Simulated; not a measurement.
# TbS2Rb, r2SCAN +U: a self-consistent calculation at fixed positions

Program: an electronic-structure code (development build), plane waves with its own PAW datasets. The cell is strained, with displaced atoms. It was generated, and needn't be a real material.

## Input

Lengths are in Å, energies in eV and positions fractional. Keys for the starting density, mixing and convergence are left out.

```yaml
crystal:
  lattice:
    - [2.061797, 3.621881, 0.184847]
    - [-2.065548, 3.624046, 0.045593]
    - [-1.804061, 1.457368, 7.488699]
  atoms:
    - { symbol: Tb, position: [0.480279, 0.01041, 0.4822] }
    - { symbol: S, position: [0.269904, 0.497666, 0.706624] }
    - { symbol: S, position: [0.767973, 0.472186, 0.312416] }
    - { symbol: Rb, position: [0.004251, 0.015103, 0.005258] }
kpoints:
  mp_grid: { grid: [5, 5, 3], shift: [0.0, 0.5, 0.0] }
magnetization:
  spin_polarized: true
scf:
  occupations: { method: fermi_dirac }
hamiltonian:
  pseudopotentials: { kind: paw }
  xc: r2scan
  hubbard:
    projectors: all-electron-ortho-atomic
    sites: [{ species: Tb, l: f, u_eff: 7.15 }]
basis:
  ecutwfc: 500
```

## Result

- Free energy: -15054.4831 eV per cell, -3763.6208 eV per atom (its zero depends on the PAW datasets)
- Energy extrapolated to zero smearing: -15054.4831 eV per cell
- Valence electrons: 40
- k-points at the start of the run: 38
- Spin: collinear
- Total spin moment of the cell: about 6.0 μB

Electrons near each atom are the smooth valence density's integral over a sphere (radii in Å: Tb 1.40, S 1.32, Rb 1.40). The spheres may overlap, only waves up to 11 Å⁻¹ are summed, and the values aren't ionic charges. The spin moments are the program's own, from other spheres that don't overlap.

| Atom | Electrons | Spin moment, μB |
|---|---|---|
| Tb 1 | 16.59 | 6.01 |
| S 2 | 5.34 | -0.05 |
| S 3 | 5.47 | -0.04 |
| Rb 4 | 7.49 | 0.00 |

Eigenvalues of the Hubbard occupation matrices (spin up; spin down):

- Tb 1 4f: 1.00 1.00 1.00 1.00 1.00 1.00 1.00; 0.00 0.00 0.00 0.01 0.01 0.01 1.00

Long-wave Fourier components of the smooth valence density, as its integral over the cell times exp(-iG·r), in electrons:

| h k l | d, Å | Re | Im |
|---|---|---|---|
| 0 0 1 | 7.495 | -12.8 | -1.86 |
| 0 0 2 | 3.748 | 12.4 | 3.28 |
| 1 0 0 | 3.580 | -7.72 | -1.72 |
| 1 1 0 | 3.535 | -7.15 | -1.39 |
| 0 1 1 | 3.527 | -6.00 | -1.16 |
| 1 1 1 | 3.510 | 10.8 | 1.96 |
| 0 1 0 | 3.445 | 10.8 | -1.91 |
| 1 0 -1 | 3.319 | 11.1 | 0.55 |
| 1 0 1 | 3.149 | 21.5 | 1.50 |
| 0 1 2 | 2.987 | 19.8 | 1.00 |
| 1 1 -1 | 2.956 | 20.2 | -0.79 |
| 1 1 2 | 2.912 | -4.04 | -4.29 |
| 0 1 -1 | 2.842 | -5.00 | 2.01 |
| 1 0 -2 | 2.681 | -4.19 | 1.17 |

This state isn't known to be the ground state. An open f shell has many self-consistent states, and a run often ends in a higher one.
